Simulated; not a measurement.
# Rh4S8, r2SCAN: a self-consistent calculation at fixed positions

Program: an electronic-structure code (development build), plane waves with its own PAW datasets. The cell matches entry 5910087 of the Crystallography Open Database, at 1.002 times its volume per atom.

## Input

Lengths are in Å, energies in eV and positions fractional. Keys for the starting density, mixing and convergence are left out.

```yaml
crystal:
  lattice:
    - [5.574305, 0.0, 0.0]
    - [0.0, 5.574305, 0.0]
    - [0.0, 0.0, 5.574305]
  atoms:
    - { symbol: Rh, position: [0.0, 0.0, 0.0] }
    - { symbol: Rh, position: [0.5, 0.0, 0.5] }
    - { symbol: Rh, position: [0.5, 0.5, 0.0] }
    - { symbol: Rh, position: [0.0, 0.5, 0.5] }
    - { symbol: S, position: [0.384, 0.384, 0.384] }
    - { symbol: S, position: [0.116, 0.616, 0.884] }
    - { symbol: S, position: [0.884, 0.116, 0.616] }
    - { symbol: S, position: [0.616, 0.884, 0.116] }
    - { symbol: S, position: [0.616, 0.616, 0.616] }
    - { symbol: S, position: [0.884, 0.384, 0.116] }
    - { symbol: S, position: [0.116, 0.884, 0.384] }
    - { symbol: S, position: [0.384, 0.116, 0.884] }
kpoints:
  mp_grid: { grid: [3, 3, 3], shift: [0.0, 0.0, 0.0] }
magnetization:
  spin_polarized: false
scf:
  occupations: { method: cold, width: 0.2038 }
  lower_state_search: "off"
hamiltonian:
  pseudopotentials: { kind: paw }
  xc: r2scan
basis:
  ecutwfc: 500
```

## Result

- Free energy: -32912.8353 eV per cell, -2742.7363 eV per atom (its zero depends on the PAW datasets)
- Energy extrapolated to zero smearing: -32912.8391 eV per cell
- Valence electrons: 116
- k-points at the start of the run: 4
- Spin: not polarised

Electrons near each atom are the smooth valence density's integral over a sphere (radii in Å: Rh 1.40, S 1.32). The spheres may overlap, only waves up to 11 Å⁻¹ are summed, and the values aren't ionic charges.

| Atom | Electrons |
|---|---|
| Rh 1 | 16.79 |
| Rh 2 | 16.79 |
| Rh 3 | 16.79 |
| Rh 4 | 16.79 |
| S 5 | 5.64 |
| S 6 | 5.64 |
| S 7 | 5.64 |
| S 8 | 5.64 |
| S 9 | 5.64 |
| S 10 | 5.64 |
| S 11 | 5.64 |
| S 12 | 5.64 |

Long-wave Fourier components of the smooth valence density, as its integral over the cell times exp(-iG·r), in electrons:

| h k l | d, Å | Re | Im |
|---|---|---|---|
| 1 1 1 | 3.218 | 35.8 | 0.00 |
| 1 1 -1 | 3.218 | 35.8 | 0.00 |
| 1 -1 1 | 3.218 | 35.8 | 0.00 |
| 1 -1 -1 | 3.218 | 35.8 | 0.00 |
| 0 0 2 | 2.787 | 42.1 | 0.00 |
| 0 2 0 | 2.787 | 42.1 | 0.00 |
| 2 0 0 | 2.787 | 42.1 | 0.00 |
| 0 2 1 | 2.493 | 9.18 | 0.00 |
| 0 2 -1 | 2.493 | -9.18 | 0.00 |
| 1 0 2 | 2.493 | 9.18 | 0.00 |
| 1 0 -2 | 2.493 | -9.18 | 0.00 |
| 2 1 0 | 2.493 | 9.18 | 0.00 |
| 2 -1 0 | 2.493 | -9.18 | 0.00 |
| 1 1 2 | 2.276 | -5.34 | 0.00 |

This state isn't known to be the ground state.
